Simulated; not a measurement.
# CaTiO3, a composed functional: a self-consistent calculation at fixed positions

Program: an electronic-structure code (development build), plane waves with its own PAW datasets. The cell matches entry 1011211 of the Crystallography Open Database, at 1.015 times its volume per atom.

## Input

Lengths are in Å, energies in eV and positions fractional. Keys for the starting density, mixing and convergence are left out.

```yaml
crystal:
  lattice:
    - [3.81435258, 0.0, 0.0]
    - [0.0, 3.81435258, 0.0]
    - [0.0, 0.0, 3.81435258]
  atoms:
    - { symbol: Ca, position: [0.0, 0.0, 0.0] }
    - { symbol: Ti, position: [0.5, 0.5, 0.5], spin: 1.0 }
    - { symbol: O, position: [0.5, 0.5, 0.0] }
    - { symbol: O, position: [0.0, 0.5, 0.5] }
    - { symbol: O, position: [0.5, 0.0, 0.5] }
kpoints:
  mp_grid: { grid: [3, 3, 3], shift: [0, 0, 0] }
magnetization:
  spin_polarized: true
scf:
  occupations: { method: fermi_dirac, width: 0.0164 }
hamiltonian:
  pseudopotentials: { kind: paw }
  xc:
    exchange: pbe
    correlation: pbe
    exx: { coeff: 0.38, omega: 0.301 }
basis:
  ecutwfc: 420
```

## Result

The hybrid ran on the mesh above. Its free energy and density were then corrected to a 5×5×5 mesh, by adding the change that a PBE run showed between the two meshes.

- Free energy: -6026.8399 eV per cell, -1205.3680 eV per atom (its zero depends on the PAW datasets)
- Valence electrons: 40
- k-points at the start of the run: 4
- Spin: collinear, with every site's spin moment under 0.01 μB

Electrons near each atom are the smooth valence density's integral over a sphere (radii in Å: Ca 1.40, Ti 1.40, O 0.95). The spheres may overlap, only waves up to 11 Å⁻¹ are summed, and the values aren't ionic charges.

| Atom | Electrons |
|---|---|
| Ca 1 | 8.32 |
| Ti 2 | 12.41 |
| O 3 | 5.84 |
| O 4 | 5.84 |
| O 5 | 5.84 |

Long-wave Fourier components of the smooth valence density, as its integral over the cell times exp(-iG·r), in electrons:

| h k l | d, Å | Re | Im |
|---|---|---|---|
| 0 0 1 | 3.814 | -6.84 | 0.00 |
| 0 1 0 | 3.814 | -6.84 | 0.00 |
| 1 0 0 | 3.814 | -6.84 | 0.00 |
| 0 1 1 | 2.697 | 7.30 | 0.00 |
| 0 1 -1 | 2.697 | 7.30 | 0.00 |
| 1 0 1 | 2.697 | 7.30 | 0.00 |
| 1 0 -1 | 2.697 | 7.30 | 0.00 |
| 1 1 0 | 2.697 | 7.30 | 0.00 |
| 1 -1 0 | 2.697 | 7.30 | 0.00 |
| 1 1 1 | 2.202 | 9.23 | 0.00 |
| 1 1 -1 | 2.202 | 9.23 | 0.00 |
| 1 -1 1 | 2.202 | 9.23 | 0.00 |
| 1 -1 -1 | 2.202 | 9.23 | 0.00 |
| 0 0 2 | 1.907 | 16.3 | 0.00 |

This state isn't known to be the ground state.
